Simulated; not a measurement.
# S2Cd3PbO6, a composed functional: a self-consistent calculation at fixed positions

Program: an electronic-structure code (development build), plane waves with its own PAW datasets. The cell is a known structure type with other elements put in, then strained and with its atoms displaced. It was generated, and needn't be a real material.

## Input

Lengths are in Å, energies in eV and positions fractional. Keys for the starting density, mixing and convergence are left out.

```yaml
crystal:
  lattice:
    - [2.834187, 4.91497, -0.004199]
    - [-2.750772, 4.866811, -0.003965]
    - [-0.000295, -0.005944, 7.120011]
  atoms:
    - { symbol: S, position: [0.333141, 0.332982, 0.192866] }
    - { symbol: S, position: [0.632288, 0.681356, 0.805142] }
    - { symbol: Cd, position: [0.306514, 0.353294, 0.625018] }
    - { symbol: Cd, position: [0.664478, 0.668852, 0.389029] }
    - { symbol: Pb, position: [0.990991, 0.006083, 0.500376] }
    - { symbol: O, position: [0.181188, 0.203296, 0.294334] }
    - { symbol: O, position: [0.610906, 0.194492, 0.281681] }
    - { symbol: O, position: [0.201135, 0.614179, 0.269089] }
    - { symbol: O, position: [0.397682, 0.769257, 0.711071] }
    - { symbol: O, position: [0.762159, 0.830218, 0.715731] }
    - { symbol: O, position: [0.829461, 0.398785, 0.723248] }
    - { symbol: Cd, position: [0.017612, 0.008815, 0.998055] }
kpoints:
  mp_grid: { grid: [4, 4, 3], shift: [0.0, 0.0, 0.0] }
magnetization:
  spin_polarized: false
scf:
  occupations: { method: tetrahedron }
  lower_state_search: "off"
hamiltonian:
  pseudopotentials: { kind: paw }
  xc: { exchange: r2scan, correlation: pbe }
basis:
  ecutwfc: 500
```

## Result

- Free energy: -41936.0807 eV per cell, -3494.6734 eV per atom (its zero depends on the PAW datasets)
- Valence electrons: 122
- k-points at the start of the run: 26
- Spin: not polarised

Electrons near each atom are the smooth valence density's integral over a sphere (radii in Å: S 1.32, Cd 1.40, Pb 1.40, O 0.95). The spheres may overlap, only waves up to 11 Å⁻¹ are summed, and the values aren't ionic charges.

| Atom | Electrons |
|---|---|
| S 1 | 8.54 |
| S 2 | 9.41 |
| Cd 3 | 18.61 |
| Cd 4 | 18.59 |
| Pb 5 | 11.85 |
| O 6 | 5.89 |
| O 7 | 5.97 |
| O 8 | 6.02 |
| O 9 | 6.23 |
| O 10 | 5.96 |
| O 11 | 5.96 |
| Cd 12 | 18.50 |

Long-wave Fourier components of the smooth valence density, as its integral over the cell times exp(-iG·r), in electrons:

| h k l | d, Å | Re | Im |
|---|---|---|---|
| 0 0 1 | 7.120 | -24.2 | 1.48 |
| 1 1 0 | 4.890 | 4.81 | -3.81 |
| 1 0 0 | 4.886 | 6.37 | -2.77 |
| 0 1 0 | 4.814 | 3.36 | 0.30 |
| 1 1 -1 | 4.034 | 17.3 | 0.40 |
| 1 0 -1 | 4.030 | 13.9 | -2.33 |
| 1 1 1 | 4.028 | 17.9 | -2.50 |
| 1 0 1 | 4.027 | 16.6 | -2.25 |
| 0 1 -1 | 3.990 | 17.9 | -0.22 |
| 0 1 1 | 3.987 | 17.0 | -3.60 |
| 0 0 2 | 3.560 | -5.11 | -0.29 |
| 1 1 -2 | 2.880 | -0.98 | -4.47 |
| 1 0 -2 | 2.878 | 43.6 | 1.79 |
| 1 0 2 | 2.876 | -0.09 | -0.61 |

This state isn't known to be the ground state.
